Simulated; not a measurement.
# Se2Co2, PBE with spin-orbit coupling: a self-consistent calculation at fixed positions

Program: an electronic-structure code (development build), plane waves with its own PAW datasets. The cell is a known structure type with other elements put in, at an estimated volume, with no exact symmetry. It was generated, and needn't be a real material.

## Input

Lengths are in Å, energies in eV and positions fractional. Keys for the starting density, mixing and convergence are left out.

```yaml
crystal:
  lattice:
    - [1.896611, 3.21756, 0.042437]
    - [-1.778763, 3.149521, -0.019923]
    - [0.089578, 0.018672, 5.192867]
  atoms:
    - { symbol: Se, position: [0.315735, 0.328688, 0.225369] }
    - { symbol: Se, position: [0.653342, 0.656675, 0.782808] }
    - { symbol: Co, position: [0.018172, 0.032073, 0.024953], spin: 2.36, spin_axis: [-0.47606, 0.71596, 0.51065] }
    - { symbol: Co, position: [0.062158, 0.957375, 0.497521], spin: 2.36, spin_axis: [0.08758, -0.91726, 0.38855] }
kpoints:
  mp_grid: { grid: [6, 6, 4], shift: [0.5, 0.0, 0.0] }
magnetization:
  noncollinear: true
  spin_orbit: true
scf:
  occupations: { method: fermi_dirac }
hamiltonian:
  pseudopotentials: { kind: paw_fr }
  xc: pbe
basis:
  ecutwfc: 420
```

## Result

The moments were held by a constraint that the input above leaves out: spin_locking {"lock_directions": true}.

- Free energy: -21191.3724 eV per cell, -5297.8431 eV per atom (its zero depends on the PAW datasets)
- Energy extrapolated to zero smearing: -21191.3074 eV per cell
- Valence electrons: 66
- k-points at the start of the run: 144
- Spin: spinor wavefunctions
- Total spin moment of the cell: about (0.1, -1.1, 0.5) μB

Electrons near each atom are the smooth valence density's integral over a sphere (radii in Å: Se 1.40, Co 1.39). The spheres may overlap, only waves up to 11 Å⁻¹ are summed, and the values aren't ionic charges. The spin moments are the program's own, under a smooth weight round each atom that overlaps its neighbours', so an atom can show some of a neighbour's spin and they needn't add up to the total.

| Atom | Electrons | Spin moment (x, y, z), μB |
|---|---|---|
| Se 1 | 15.37 | 0.00, -0.02, 0.01 |
| Se 2 | 15.18 | 0.00, -0.02, 0.01 |
| Co 3 | 17.18 | -0.01, 0.00, 0.01 |
| Co 4 | 16.63 | 0.10, -1.05, 0.44 |

Long-wave Fourier components of the smooth valence density, as the integral over the cell of the density times exp(-iG·r), in electrons:

| h k l | d, Å | Re | Im |
|---|---|---|---|
| 0 0 1 | 5.191 | 4.77 | -2.74 |
| 1 0 0 | 3.232 | 14.0 | -7.57 |
| 1 1 0 | 3.182 | 14.1 | -7.26 |
| 0 1 0 | 3.131 | 13.6 | 0.29 |
| 1 0 1 | 2.785 | -19.0 | -0.22 |
| 1 1 1 | 2.720 | 14.2 | -2.41 |
| 0 1 -1 | 2.712 | 15.6 | -2.44 |
| 1 1 -1 | 2.705 | -18.8 | -3.45 |
| 1 0 -1 | 2.704 | 16.5 | 7.16 |
| 0 1 1 | 2.651 | -18.9 | -7.86 |
| 0 0 2 | 2.595 | 4.38 | -2.29 |
| 1 0 2 | 2.057 | 20.5 | -7.45 |
| 0 1 -2 | 2.024 | 31.3 | 4.56 |
| 1 1 2 | 2.017 | 29.4 | -5.52 |
